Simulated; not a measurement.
# PdOs3N, r2SCAN: a self-consistent calculation at fixed positions

Program: an electronic-structure code (development build), plane waves with its own PAW datasets. The cell is a slab in vacuum. It was generated, and needn't be a real material.

## Input

Lengths are in Å, energies in eV and positions fractional. Keys for the starting density, mixing and convergence are left out.

```yaml
crystal:
  lattice:
    - [3.981737, 0.0, 0.0]
    - [0.019671, -4.026571, 0.0]
    - [0.0, 0.0, 16.988417]
  atoms:
    - { symbol: Pd, position: [0.016389, 0.97342, 0.183062] }
    - { symbol: Os, position: [0.501288, 0.522279, 0.182004] }
    - { symbol: Os, position: [0.503738, 0.991814, 0.064902] }
    - { symbol: Os, position: [0.972782, 0.465288, 0.070861] }
    - { symbol: "N", position: [0.466469, 0.518784, 0.065402] }
kpoints:
  mp_grid: { grid: [5, 5, 1], shift: [0.5, 0.5, 0.0] }
magnetization:
  spin_polarized: false
scf:
  occupations: { method: gaussian, width: 0.1243 }
  lower_state_search: "off"
hamiltonian:
  pseudopotentials: { kind: paw }
  xc: r2scan
basis:
  ecutwfc: 500
```

## Result

- Free energy: -41555.4935 eV per cell, -8311.0987 eV per atom (its zero depends on the PAW datasets)
- Energy extrapolated to zero smearing: -41555.4678 eV per cell
- Valence electrons: 71
- k-points at the start of the run: 13
- Spin: not polarised

Electrons near each atom are the smooth valence density's integral over a sphere (radii in Å: Pd 1.40, Os 1.40, N 1.02). The spheres may overlap, only waves up to 11 Å⁻¹ are summed, and the values aren't ionic charges.

| Atom | Electrons |
|---|---|
| Pd 1 | 17.29 |
| Os 2 | 14.77 |
| Os 3 | 15.01 |
| Os 4 | 15.05 |
| N 5 | 5.33 |

Long-wave Fourier components of the smooth valence density, as its integral over the cell times exp(-iG·r), in electrons:

| h k l | d, Å | Re | Im |
|---|---|---|---|
| 0 0 1 | 16.988 | 46.8 | -45.4 |
| 0 0 2 | 8.494 | 1.62 | -49.5 |
| 0 0 3 | 5.663 | -18.8 | -21.2 |
| 0 0 4 | 4.247 | -6.89 | -1.32 |
| 0 1 0 | 4.027 | -1.01 | 2.53 |
| 1 0 0 | 3.982 | -1.33 | 0.10 |
| 0 1 1 | 3.918 | 0.81 | -0.22 |
| 0 1 -1 | 3.918 | -5.01 | 0.93 |
| 1 0 1 | 3.877 | -3.32 | -0.47 |
| 1 0 -1 | 3.877 | -2.14 | 1.92 |
| 0 1 2 | 3.639 | -1.84 | -1.99 |
| 0 1 -2 | 3.639 | -5.23 | -4.49 |
| 1 0 2 | 3.605 | -4.83 | 2.11 |
| 1 0 -2 | 3.605 | -5.02 | 1.21 |

This state isn't known to be the ground state.
